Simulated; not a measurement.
# Te6Ge6, PBE: a self-consistent calculation at fixed positions

Program: an electronic-structure code (development build), plane waves with its own PAW datasets. The cell is a known structure type with other elements put in, then strained and with its atoms displaced. It was generated, and needn't be a real material.

## Input

Lengths are in Å, energies in eV and positions fractional. Keys for the starting density, mixing and convergence are left out.

```yaml
crystal:
  lattice:
    - [0.000695, 4.071647, -0.002349]
    - [8.700996, -2.034341, -0.003639]
    - [-2.602151, 0.005391, -10.114175]
  atoms:
    - { symbol: Te, position: [0.440998, 0.931063, 0.167196] }
    - { symbol: Te, position: [0.600421, 0.067152, 0.849555] }
    - { symbol: Te, position: [0.169836, 0.290237, 0.541158] }
    - { symbol: Te, position: [0.861088, 0.719681, 0.45475] }
    - { symbol: Ge, position: [0.79968, 0.512727, 0.223165] }
    - { symbol: Ge, position: [0.201651, 0.471238, 0.79748] }
    - { symbol: Ge, position: [0.391084, 0.872999, 0.386741] }
    - { symbol: Ge, position: [0.574508, 0.125221, 0.582969] }
    - { symbol: Te, position: [0.165747, 0.318814, 0.171354] }
    - { symbol: Te, position: [0.933504, 0.706565, 0.822766] }
    - { symbol: Ge, position: [0.919668, 0.739519, 0.075446] }
    - { symbol: Ge, position: [0.191419, 0.264284, 0.916619] }
kpoints:
  mp_grid: { grid: [5, 2, 2], shift: [0.5, 0.5, 0.5] }
magnetization:
  spin_polarized: false
scf:
  occupations: { method: fermi_dirac }
  lower_state_search: "off"
hamiltonian:
  pseudopotentials: { kind: paw }
  xc: pbe
basis:
  ecutwfc: 420
```

## Result

- Free energy: -67645.9132 eV per cell, -5637.1594 eV per atom (its zero depends on the PAW datasets)
- Energy extrapolated to zero smearing: -67645.7922 eV per cell
- Valence electrons: 180
- k-points at the start of the run: 10
- Spin: not polarised

Electrons near each atom are the smooth valence density's integral over a sphere (radii in Å: Te 1.40, Ge 1.40). The spheres may overlap, only waves up to 11 Å⁻¹ are summed, and the values aren't ionic charges.

| Atom | Electrons |
|---|---|
| Te 1 | 14.23 |
| Te 2 | 14.10 |
| Te 3 | 14.17 |
| Te 4 | 14.17 |
| Ge 5 | 12.91 |
| Ge 6 | 12.85 |
| Ge 7 | 13.07 |
| Ge 8 | 12.89 |
| Te 9 | 14.22 |
| Te 10 | 14.15 |
| Ge 11 | 12.95 |
| Ge 12 | 12.99 |

Long-wave Fourier components of the smooth valence density, as the integral over the cell of the density times exp(-iG·r), in electrons:

| h k l | d, Å | Re | Im |
|---|---|---|---|
| 0 0 1 | 10.116 | 9.05 | -2.84 |
| 0 1 0 | 8.428 | 0.59 | -0.02 |
| 0 1 -1 | 7.450 | -26.5 | 0.16 |
| 0 1 1 | 5.804 | 12.3 | 0.14 |
| 0 0 2 | 5.058 | -3.95 | 6.03 |
| 0 1 -2 | 4.909 | 32.9 | -4.62 |
| 0 2 -1 | 4.287 | -25.1 | 5.39 |
| 0 2 0 | 4.214 | -24.6 | 7.04 |
| 1 0 0 | 3.958 | 11.0 | -10.8 |
| 1 -1 0 | 3.957 | -9.57 | -6.95 |
| 0 1 2 | 3.927 | 0.14 | -2.23 |
| 1 -1 1 | 3.762 | -6.71 | 3.42 |
| 1 0 -1 | 3.760 | 8.55 | -7.15 |
| 0 2 -2 | 3.725 | -49.0 | -6.67 |

This state isn't known to be the ground state.
